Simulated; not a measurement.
# Mg2Cr4O8, r2SCAN: a self-consistent calculation at fixed positions

Program: an electronic-structure code (development build), plane waves with its own PAW datasets. The cell is disordered. It was generated, and needn't be a real material.

## Input

Lengths are in Å, energies in eV and positions fractional. Keys for the starting density, mixing and convergence are left out.

```yaml
crystal:
  lattice:
    - [4.93087, -0.662411, -0.459843]
    - [-0.711769, 5.340034, -0.923862]
    - [-0.642232, 0.041449, 5.79641]
  atoms:
    - { symbol: Mg, position: [0.953166, 0.312369, 0.573368] }
    - { symbol: Mg, position: [0.618954, 0.050307, 0.144606] }
    - { symbol: Cr, position: [0.103147, 0.228012, 0.015034] }
    - { symbol: Cr, position: [0.506947, 0.503499, 0.442314] }
    - { symbol: Cr, position: [0.437439, 0.165765, 0.722604] }
    - { symbol: Cr, position: [0.701769, 0.584007, 0.061384] }
    - { symbol: O, position: [0.066582, 0.519618, 0.295455] }
    - { symbol: O, position: [0.910393, 0.667494, 0.776246] }
    - { symbol: O, position: [0.146543, 0.06259, 0.36249] }
    - { symbol: O, position: [0.286163, 0.800543, 0.471139] }
    - { symbol: O, position: [0.247286, 0.750673, 0.168554] }
    - { symbol: O, position: [0.948236, 0.750335, 0.510741] }
    - { symbol: O, position: [0.72402, 0.927693, 0.612124] }
    - { symbol: O, position: [0.298568, 0.648878, 0.892777] }
kpoints:
  mp_grid: { grid: [4, 4, 3], shift: [0.5, 0.0, 0.5] }
magnetization:
  spin_polarized: false
scf:
  occupations: { method: fermi_dirac }
  lower_state_search: "off"
hamiltonian:
  pseudopotentials: { kind: paw }
  xc: r2scan
basis:
  ecutwfc: 500
```

## Result

- Free energy: -21897.9587 eV per cell, -1564.1399 eV per atom (its zero depends on the PAW datasets)
- Energy extrapolated to zero smearing: -21897.7252 eV per cell
- Valence electrons: 124
- k-points at the start of the run: 24
- Spin: not polarised

Electrons near each atom are the smooth valence density's integral over a sphere (radii in Å: Mg 1.40, Cr 1.40, O 0.95). The spheres may overlap, only waves up to 11 Å⁻¹ are summed, and the values aren't ionic charges.

| Atom | Electrons |
|---|---|
| Mg 1 | 9.33 |
| Mg 2 | 9.08 |
| Cr 3 | 13.04 |
| Cr 4 | 13.22 |
| Cr 5 | 13.24 |
| Cr 6 | 13.14 |
| O 7 | 5.66 |
| O 8 | 5.51 |
| O 9 | 5.54 |
| O 10 | 5.59 |
| O 11 | 5.54 |
| O 12 | 5.50 |
| O 13 | 5.52 |
| O 14 | 5.50 |

Long-wave Fourier components of the smooth valence density, as the integral over the cell of the density times exp(-iG·r), in electrons:

| h k l | d, Å | Re | Im |
|---|---|---|---|
| 0 0 1 | 5.591 | -4.64 | -3.34 |
| 0 1 0 | 5.189 | -9.39 | -0.88 |
| 1 0 0 | 4.697 | -0.88 | -3.76 |
| 0 1 -1 | 4.266 | -7.60 | -8.27 |
| 1 0 -1 | 4.133 | 2.86 | 2.70 |
| 1 -1 0 | 4.102 | 3.02 | -3.84 |
| 0 1 1 | 3.465 | 6.76 | 1.58 |
| 1 -1 -1 | 3.394 | -5.54 | 3.61 |
| 1 -1 1 | 3.227 | 7.45 | 4.17 |
| 1 0 1 | 3.226 | -2.29 | 0.27 |
| 1 1 -1 | 3.093 | -1.61 | 4.00 |
| 1 1 0 | 3.079 | -7.08 | -6.31 |
| 0 0 2 | 2.795 | 15.0 | -12.0 |
| 1 0 -2 | 2.714 | -11.9 | 2.33 |

This state isn't known to be the ground state. Spin polarisation was switched off, and a magnetic state may lie much lower.
